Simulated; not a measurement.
# Au2I4Se4, PBE: a self-consistent calculation at fixed positions

Program: an electronic-structure code (development build), plane waves with its own PAW datasets. The cell is a known structure type with other elements put in, then strained and with its atoms displaced. It was generated, and needn't be a real material.

## Input

Lengths are in Å, energies in eV and positions fractional. Keys for the starting density, mixing and convergence are left out.

```yaml
crystal:
  lattice:
    - [0.098725, 7.711005, -0.004855]
    - [7.694015, 0.098725, -0.085123]
    - [3.959207, 3.908449, -5.785979]
  atoms:
    - { symbol: Au, position: [0.004139, 0.0014, 0.002891] }
    - { symbol: Au, position: [0.754701, 0.264504, 0.457463] }
    - { symbol: I, position: [0.627176, 0.390996, 0.201769] }
    - { symbol: I, position: [0.176137, 0.464166, 0.651891] }
    - { symbol: I, position: [0.235252, 0.393886, 0.169542] }
    - { symbol: I, position: [0.154265, 0.859213, 0.68086] }
    - { symbol: Se, position: [0.944013, 0.664566, 0.663769] }
    - { symbol: Se, position: [0.406215, 0.651105, 0.139273] }
    - { symbol: Se, position: [0.387125, 0.647763, 0.655612] }
    - { symbol: Se, position: [0.446598, 0.209173, 0.139734] }
kpoints:
  mp_grid: { grid: [3, 3, 3], shift: [0.0, 0.5, 0.0] }
magnetization:
  spin_polarized: false
scf:
  occupations: { method: fermi_dirac, width: 0.0581 }
  lower_state_search: "off"
hamiltonian:
  pseudopotentials: { kind: paw }
  xc: pbe
basis:
  ecutwfc: 420
```

## Result

- Free energy: -78209.2433 eV per cell, -7820.9243 eV per atom (its zero depends on the PAW datasets)
- Energy extrapolated to zero smearing: -78209.1995 eV per cell
- Valence electrons: 170
- k-points at the start of the run: 14
- Spin: not polarised

Electrons near each atom are the smooth valence density's integral over a sphere (radii in Å: Au 1.40, I 1.40, Se 1.40). The spheres may overlap, only waves up to 11 Å⁻¹ are summed, and the values aren't ionic charges.

| Atom | Electrons |
|---|---|
| Au 1 | 17.65 |
| Au 2 | 17.80 |
| I 3 | 15.36 |
| I 4 | 15.42 |
| I 5 | 15.58 |
| I 6 | 15.31 |
| Se 7 | 15.33 |
| Se 8 | 15.28 |
| Se 9 | 15.44 |
| Se 10 | 15.56 |

Long-wave Fourier components of the smooth valence density, as its integral over the cell times exp(-iG·r), in electrons:

| h k l | d, Å | Re | Im |
|---|---|---|---|
| 0 1 1 | 6.455 | -31.7 | -0.14 |
| 1 0 1 | 6.402 | 6.74 | 29.9 |
| 1 0 0 | 6.397 | 0.40 | -30.2 |
| 0 1 0 | 6.325 | -33.3 | -5.54 |
| 0 0 1 | 5.740 | 0.47 | -4.15 |
| 1 1 1 | 5.516 | 0.01 | -4.75 |
| 1 -1 0 | 5.376 | -0.25 | -3.22 |
| 1 1 2 | 4.010 | 41.0 | -14.5 |
| 1 -1 -1 | 3.953 | 38.8 | 11.8 |
| 1 1 0 | 3.945 | 43.9 | 24.8 |
| 1 -1 1 | 3.895 | 35.1 | -12.8 |
| 2 0 1 | 3.855 | 33.5 | 8.36 |
| 0 2 1 | 3.845 | 32.2 | 8.05 |
| 0 1 2 | 3.456 | 46.0 | 17.4 |

This state isn't known to be the ground state.
